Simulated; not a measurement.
# Ti8O24Ca8, r2SCAN +U: a self-consistent calculation at fixed positions

Program: an electronic-structure code (development build), plane waves with its own PAW datasets. The cell is a crystal's, with a point defect. It was generated, and needn't be a real material. It carries a charge of -1 e.

## Input

Lengths are in Å, energies in eV and positions fractional. Keys for the starting density, mixing and convergence are left out.

```yaml
crystal:
  lattice:
    - [7.77523407, 0.0, 0.0]
    - [0.0, 7.77523407, 0.0]
    - [0.0, 0.0, 7.77523407]
  atoms:
    - { symbol: Ti, position: [0.0, 0.0, 0.0], spin: 1.0 }
    - { symbol: Ti, position: [0.0, 0.0, 0.5] }
    - { symbol: Ti, position: [0.0, 0.5, 0.0] }
    - { symbol: Ti, position: [0.0, 0.5, 0.5] }
    - { symbol: Ti, position: [0.5, 0.0, 0.0] }
    - { symbol: Ti, position: [0.5, 0.0, 0.5] }
    - { symbol: Ti, position: [0.5, 0.5, 0.0] }
    - { symbol: Ti, position: [0.5, 0.5, 0.5] }
    - { symbol: O, position: [0.258669651, 0.0, 0.0] }
    - { symbol: O, position: [0.25, 0.0, 0.5] }
    - { symbol: O, position: [0.25, 0.5, 0.0] }
    - { symbol: O, position: [0.25, 0.5, 0.5] }
    - { symbol: O, position: [0.741330349, 0.0, 0.0] }
    - { symbol: O, position: [0.75, 0.0, 0.5] }
    - { symbol: O, position: [0.75, 0.5, 0.0] }
    - { symbol: O, position: [0.75, 0.5, 0.5] }
    - { symbol: O, position: [0.0, 0.258669651, 0.0] }
    - { symbol: O, position: [0.0, 0.25, 0.5] }
    - { symbol: O, position: [0.0, 0.741330349, 0.0] }
    - { symbol: O, position: [0.0, 0.75, 0.5] }
    - { symbol: O, position: [0.5, 0.25, 0.0] }
    - { symbol: O, position: [0.5, 0.25, 0.5] }
    - { symbol: O, position: [0.5, 0.75, 0.0] }
    - { symbol: O, position: [0.5, 0.75, 0.5] }
    - { symbol: O, position: [0.0, 0.0, 0.258669651] }
    - { symbol: O, position: [0.0, 0.0, 0.741330349] }
    - { symbol: O, position: [0.0, 0.5, 0.25] }
    - { symbol: O, position: [0.0, 0.5, 0.75] }
    - { symbol: O, position: [0.5, 0.0, 0.25] }
    - { symbol: O, position: [0.5, 0.0, 0.75] }
    - { symbol: O, position: [0.5, 0.5, 0.25] }
    - { symbol: O, position: [0.5, 0.5, 0.75] }
    - { symbol: Ca, position: [0.25, 0.25, 0.25] }
    - { symbol: Ca, position: [0.25, 0.25, 0.75] }
    - { symbol: Ca, position: [0.25, 0.75, 0.25] }
    - { symbol: Ca, position: [0.25, 0.75, 0.75] }
    - { symbol: Ca, position: [0.75, 0.25, 0.25] }
    - { symbol: Ca, position: [0.75, 0.25, 0.75] }
    - { symbol: Ca, position: [0.75, 0.75, 0.25] }
    - { symbol: Ca, position: [0.75, 0.75, 0.75] }
kpoints:
  mp_grid: { grid: [3, 3, 3], shift: [0.0, 0.0, 0.0] }
magnetization:
  spin_polarized: true
scf:
  occupations: { method: gaussian, width: 0.0261 }
hamiltonian:
  pseudopotentials: { kind: paw }
  xc: r2scan
  hubbard:
    projectors: all-electron-ortho-atomic
    sites: [{ species: Ti, l: d, u_eff: 4.01 }]
basis:
  ecutwfc: 500
total_charge: -1
```

## Result

- Free energy: -48288.2166 eV per cell, -1207.2054 eV per atom (its zero depends on the PAW datasets)
- Energy extrapolated to zero smearing: -48288.2166 eV per cell
- Valence electrons: 321
- k-points at the start of the run: 14 (the crystal's symmetry wasn't imposed)
- Spin: collinear

Electrons near each atom are the smooth valence density's integral over a sphere (radii in Å: Ti 1.40, O 0.95, Ca 1.40). The spheres may overlap, only waves up to 11 Å⁻¹ are summed, and the values aren't ionic charges. The spin moments are the program's own, from other spheres that don't overlap.

| Atom | Electrons | Spin moment, μB |
|---|---|---|
| Ti 1 | 11.63 | 0.67 |
| Ti 2 | 12.26 | 0.01 |
| Ti 3 | 12.26 | 0.01 |
| Ti 4 | 12.01 | 0.00 |
| Ti 5 | 12.27 | 0.03 |
| Ti 6 | 12.01 | 0.01 |
| Ti 7 | 12.01 | 0.01 |
| Ti 8 | 12.01 | 0.00 |
| O 9 | 5.81 | 0.00 |
| O 10 | 5.80 | 0.00 |
| O 11 | 5.80 | 0.00 |
| O 12 | 5.80 | 0.00 |
| O 13 | 5.81 | 0.00 |
| O 14 | 5.80 | 0.00 |
| O 15 | 5.80 | 0.00 |
| O 16 | 5.80 | 0.00 |
| O 17 | 5.81 | -0.01 |
| O 18 | 5.80 | 0.00 |
| O 19 | 5.81 | -0.01 |
| O 20 | 5.80 | 0.00 |
| O 21 | 5.80 | 0.00 |
| O 22 | 5.80 | 0.00 |
| O 23 | 5.80 | 0.00 |
| O 24 | 5.80 | 0.00 |
| O 25 | 5.81 | -0.01 |
| O 26 | 5.81 | -0.01 |
| O 27 | 5.80 | 0.00 |
| O 28 | 5.80 | 0.00 |
| O 29 | 5.80 | 0.00 |
| O 30 | 5.80 | 0.00 |
| O 31 | 5.80 | 0.00 |
| O 32 | 5.80 | 0.00 |
| Ca 33 | 8.32 | 0.00 |
| Ca 34 | 8.32 | 0.00 |
| Ca 35 | 8.32 | 0.00 |
| Ca 36 | 8.32 | 0.00 |
| Ca 37 | 8.32 | 0.00 |
| Ca 38 | 8.32 | 0.00 |
| Ca 39 | 8.32 | 0.00 |
| Ca 40 | 8.32 | 0.00 |

Long-wave Fourier components of the smooth valence density, as the integral over the cell of the density times exp(-iG·r), in electrons:

| h k l | d, Å | Re | Im |
|---|---|---|---|
| 0 0 1 | 7.775 | -0.47 | 0.00 |
| 0 1 0 | 7.775 | -0.47 | 0.00 |
| 1 0 0 | 7.775 | -0.51 | 0.00 |
| 0 1 1 | 5.498 | -1.15 | 0.00 |
| 0 1 -1 | 5.498 | -1.12 | 0.00 |
| 1 0 1 | 5.498 | -1.15 | 0.00 |
| 1 0 -1 | 5.498 | -1.15 | 0.00 |
| 1 1 0 | 5.498 | -1.15 | 0.00 |
| 1 -1 0 | 5.498 | -1.15 | 0.00 |
| 1 1 1 | 4.489 | -1.71 | 0.00 |
| 1 1 -1 | 4.489 | -1.68 | 0.00 |
| 1 -1 1 | 4.489 | -1.68 | 0.00 |
| 1 -1 -1 | 4.489 | -1.71 | 0.00 |
| 0 0 2 | 3.888 | 55.3 | 0.00 |

This state isn't known to be the ground state.
